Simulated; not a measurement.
# PbTiO3, a composed functional: a self-consistent calculation at fixed positions

Program: an electronic-structure code (development build), plane waves with its own PAW datasets. The cell matches entry 2107534 of the Crystallography Open Database, at 1.022 times its volume per atom.

## Input

Lengths are in Å, energies in eV and positions fractional. Keys for the starting density, mixing and convergence are left out.

```yaml
crystal:
  lattice:
    - [4.00240463, 0.0, 0.0]
    - [0.0, 4.00240463, 0.0]
    - [0.0, 0.0, 4.00240463]
  atoms:
    - { symbol: Pb, position: [0.0, 0.0, 0.0] }
    - { symbol: Ti, position: [0.5, 0.5, 0.5], spin: 1.0 }
    - { symbol: O, position: [0.0, 0.5, 0.5] }
    - { symbol: O, position: [0.5, 0.0, 0.5] }
    - { symbol: O, position: [0.5, 0.5, 0.0] }
kpoints:
  mp_grid: { grid: [3, 3, 3], shift: [0, 0, 0] }
magnetization:
  spin_polarized: true
scf:
  occupations: { method: methfessel_paxton, width: 0.0806 }
hamiltonian:
  pseudopotentials: { kind: paw }
  xc: { exchange: pbe, correlation: pbe, exx: { coeff: 0.426 } }
basis:
  ecutwfc: 420
```

## Result

The hybrid ran on the mesh above. Its free energy and density were then corrected to a 5×5×5 mesh, by adding the change that a PBE run showed between the two meshes.

- Free energy: -16112.3304 eV per cell, -3222.4661 eV per atom (its zero depends on the PAW datasets)
- Valence electrons: 44
- k-points at the start of the run: 4
- Spin: collinear, with every site's spin moment under 0.01 μB

Electrons near each atom are the smooth valence density's integral over a sphere (radii in Å: Pb 1.40, Ti 1.40, O 0.95). The spheres may overlap, only waves up to 11 Å⁻¹ are summed, and the values aren't ionic charges.

| Atom | Electrons |
|---|---|
| Pb 1 | 11.69 |
| Ti 2 | 11.46 |
| O 3 | 5.74 |
| O 4 | 5.74 |
| O 5 | 5.74 |

Long-wave Fourier components of the smooth valence density, as its integral over the cell times exp(-iG·r), in electrons:

| h k l | d, Å | Re | Im |
|---|---|---|---|
| 0 0 1 | 4.002 | -4.29 | 0.00 |
| 0 1 0 | 4.002 | -4.29 | 0.00 |
| 1 0 0 | 4.002 | -4.29 | 0.00 |
| 0 1 1 | 2.830 | 9.29 | 0.00 |
| 0 1 -1 | 2.830 | 9.29 | 0.00 |
| 1 0 1 | 2.830 | 9.29 | 0.00 |
| 1 0 -1 | 2.830 | 9.29 | 0.00 |
| 1 1 0 | 2.830 | 9.29 | 0.00 |
| 1 -1 0 | 2.830 | 9.29 | 0.00 |
| 1 1 1 | 2.311 | 10.9 | 0.00 |
| 1 1 -1 | 2.311 | 10.9 | 0.00 |
| 1 -1 1 | 2.311 | 10.9 | 0.00 |
| 1 -1 -1 | 2.311 | 10.9 | 0.00 |
| 0 0 2 | 2.001 | 18.2 | 0.00 |

This state isn't known to be the ground state.
